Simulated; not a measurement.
# Ag4O8Mn4, PBE +U: a self-consistent calculation at fixed positions

Program: an electronic-structure code (development build), plane waves with its own PAW datasets. The cell is a known structure type with other elements put in, at an estimated volume. It was generated, and needn't be a real material.

## Input

Lengths are in Å, energies in eV and positions fractional. Keys for the starting density, mixing and convergence are left out.

```yaml
crystal:
  lattice:
    - [2.85927288, 0.0, 0.0]
    - [-2.85927288, 4.9524071, 0.0]
    - [0.0, 0.0, 12.06404005]
  atoms:
    - { symbol: Ag, position: [0.3333, 0.33335, 0.25] }
    - { symbol: Ag, position: [0.3333, 0.83335, 0.25] }
    - { symbol: Ag, position: [0.6666, 0.16665, 0.75] }
    - { symbol: Ag, position: [0.6666, 0.66665, 0.75] }
    - { symbol: O, position: [0.3333, 0.33335, 0.0781] }
    - { symbol: O, position: [0.3333, 0.83335, 0.0781] }
    - { symbol: O, position: [0.6666, 0.16665, 0.5781] }
    - { symbol: O, position: [0.6666, 0.66665, 0.5781] }
    - { symbol: O, position: [0.3333, 0.33335, 0.4219] }
    - { symbol: O, position: [0.3333, 0.83335, 0.4219] }
    - { symbol: O, position: [0.6667, 0.1667, 0.9219] }
    - { symbol: O, position: [0.6667, 0.6667, 0.9219] }
    - { symbol: Mn, position: [0.0, 0.0, 0.0] }
    - { symbol: Mn, position: [0.0, 0.5, 0.0] }
    - { symbol: Mn, position: [0.0, 0.0, 0.5] }
    - { symbol: Mn, position: [0.0, 0.5, 0.5] }
kpoints:
  mp_grid: { grid: [7, 4, 2], shift: [0.5, 0.0, 0.5] }
magnetization:
  spin_polarized: true
scf:
  occupations: { method: fermi_dirac }
hamiltonian:
  pseudopotentials: { kind: paw }
  xc: pbe
  hubbard:
    projectors: atomic
    sites: [{ species: Mn, l: d, u: 6.72, j: 0.9 }]
basis:
  ecutwfc: 420
```

## Result

- Free energy: -50478.4793 eV per cell, -3154.9050 eV per atom (its zero depends on the PAW datasets)
- Energy extrapolated to zero smearing: -50478.3793 eV per cell
- Valence electrons: 184
- k-points at the start of the run: 28
- Spin: collinear
- Total spin moment of the cell: about 0.0 μB

Electrons near each atom are the smooth valence density's integral over a sphere (radii in Å: Ag 1.40, O 0.95, Mn 1.40). The spheres may overlap, only waves up to 11 Å⁻¹ are summed, and the values aren't ionic charges. The spin moments are the program's own, from other spheres that don't overlap.

| Atom | Electrons | Spin moment, μB |
|---|---|---|
| Ag 1 | 18.26 | 0.00 |
| Ag 2 | 18.26 | 0.00 |
| Ag 3 | 18.26 | 0.00 |
| Ag 4 | 18.26 | 0.00 |
| O 5 | 5.84 | 0.07 |
| O 6 | 5.84 | 0.07 |
| O 7 | 5.84 | -0.07 |
| O 8 | 5.84 | -0.07 |
| O 9 | 5.84 | -0.07 |
| O 10 | 5.84 | -0.07 |
| O 11 | 5.84 | 0.07 |
| O 12 | 5.84 | 0.07 |
| Mn 13 | 15.97 | -3.35 |
| Mn 14 | 15.97 | -3.35 |
| Mn 15 | 15.97 | 3.35 |
| Mn 16 | 15.97 | 3.35 |

Long-wave Fourier components of the smooth valence density, as its integral over the cell times exp(-iG·r), in electrons:

| h k l | d, Å | Re | Im |
|---|---|---|---|
| 0 0 2 | 6.032 | 10.5 | 0.00 |
| 0 0 4 | 3.016 | 78.5 | 0.00 |
| 0 2 0 | 2.476 | -0.63 | 0.00 |
| 1 0 0 | 2.476 | -0.65 | -0.01 |
| 1 -2 0 | 2.476 | -0.65 | -0.01 |
| 0 2 1 | 2.426 | 48.7 | 0.00 |
| 0 2 -1 | 2.426 | -48.7 | 0.00 |
| 1 0 1 | 2.426 | -48.6 | -0.01 |
| 1 0 -1 | 2.426 | 48.7 | 0.02 |
| 1 -2 1 | 2.426 | 48.7 | 0.02 |
| 1 -2 -1 | 2.426 | -48.7 | -0.02 |
| 0 2 2 | 2.291 | 45.8 | 0.00 |
| 0 2 -2 | 2.291 | 45.8 | 0.00 |
| 1 0 2 | 2.291 | 45.9 | 0.01 |

This state isn't known to be the ground state.
